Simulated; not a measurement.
# O4Cl2Cd2Bi2, PBE: a self-consistent calculation at fixed positions

Program: an electronic-structure code (development build), plane waves with its own PAW datasets. The cell matches entry 2012362 of the Crystallography Open Database, at 1.008 times its volume per atom.

## Input

Lengths are in Å, energies in eV and positions fractional. Keys for the starting density, mixing and convergence are left out.

```yaml
crystal:
  lattice:
    - [7.60760801, 0.0, 0.0]
    - [0.0, 4.15050672, 0.0]
    - [-1.21422148, 0.0, 5.95263895]
  atoms:
    - { symbol: O, position: [0.864, 0.25, 0.513] }
    - { symbol: O, position: [0.136, 0.75, 0.487] }
    - { symbol: O, position: [0.4, 0.25, 0.555] }
    - { symbol: O, position: [0.6, 0.75, 0.445] }
    - { symbol: Cl, position: [0.8182, 0.75, 0.036] }
    - { symbol: Cl, position: [0.1818, 0.25, 0.964] }
    - { symbol: Cd, position: [0.9092, 0.75, 0.6637] }
    - { symbol: Cd, position: [0.0908, 0.25, 0.3363] }
    - { symbol: Bi, position: [0.5954, 0.25, 0.3101] }
    - { symbol: Bi, position: [0.4046, 0.75, 0.6899] }
kpoints:
  mp_grid: { grid: [3, 4, 3], shift: [0.0, 0.0, 0.5] }
magnetization:
  spin_polarized: false
scf:
  occupations: { method: fermi_dirac }
hamiltonian:
  pseudopotentials: { kind: paw }
  xc: pbe
basis:
  ecutwfc: 420
```

## Result

- Free energy: -45732.5217 eV per cell, -4573.2522 eV per atom (its zero depends on the PAW datasets)
- Energy extrapolated to zero smearing: -45732.5217 eV per cell
- Valence electrons: 108
- k-points at the start of the run: 15
- Spin: not polarised

Electrons near each atom are the smooth valence density's integral over a sphere (radii in Å: O 0.95, Cl 1.28, Cd 1.40, Bi 1.40). The spheres may overlap, only waves up to 11 Å⁻¹ are summed, and the values aren't ionic charges.

| Atom | Electrons |
|---|---|
| O 1 | 5.64 |
| O 2 | 5.64 |
| O 3 | 5.67 |
| O 4 | 5.67 |
| Cl 5 | 6.22 |
| Cl 6 | 6.22 |
| Cd 7 | 18.71 |
| Cd 8 | 18.71 |
| Bi 9 | 12.76 |
| Bi 10 | 12.76 |

Long-wave Fourier components of the smooth valence density, as the integral over the cell of the density times exp(-iG·r), in electrons:

| h k l | d, Å | Re | Im |
|---|---|---|---|
| 1 0 0 | 7.454 | 13.0 | 0.00 |
| 0 0 1 | 5.953 | -37.6 | 0.00 |
| 1 0 -1 | 5.184 | -2.21 | 0.00 |
| 1 0 1 | 4.255 | -2.97 | 0.00 |
| 2 0 0 | 3.727 | 15.3 | 0.00 |
| 1 1 0 | 3.626 | -12.1 | 0.00 |
| 1 -1 0 | 3.626 | 12.1 | 0.00 |
| 2 0 -1 | 3.488 | 25.4 | 0.00 |
| 0 1 1 | 3.405 | -35.4 | 0.00 |
| 0 1 -1 | 3.405 | 35.4 | 0.00 |
| 1 1 -1 | 3.240 | 4.24 | 0.00 |
| 1 -1 -1 | 3.240 | -4.24 | 0.00 |
| 1 0 -2 | 2.977 | -5.58 | 0.00 |
| 0 0 2 | 2.976 | -1.87 | 0.00 |

This state isn't known to be the ground state.
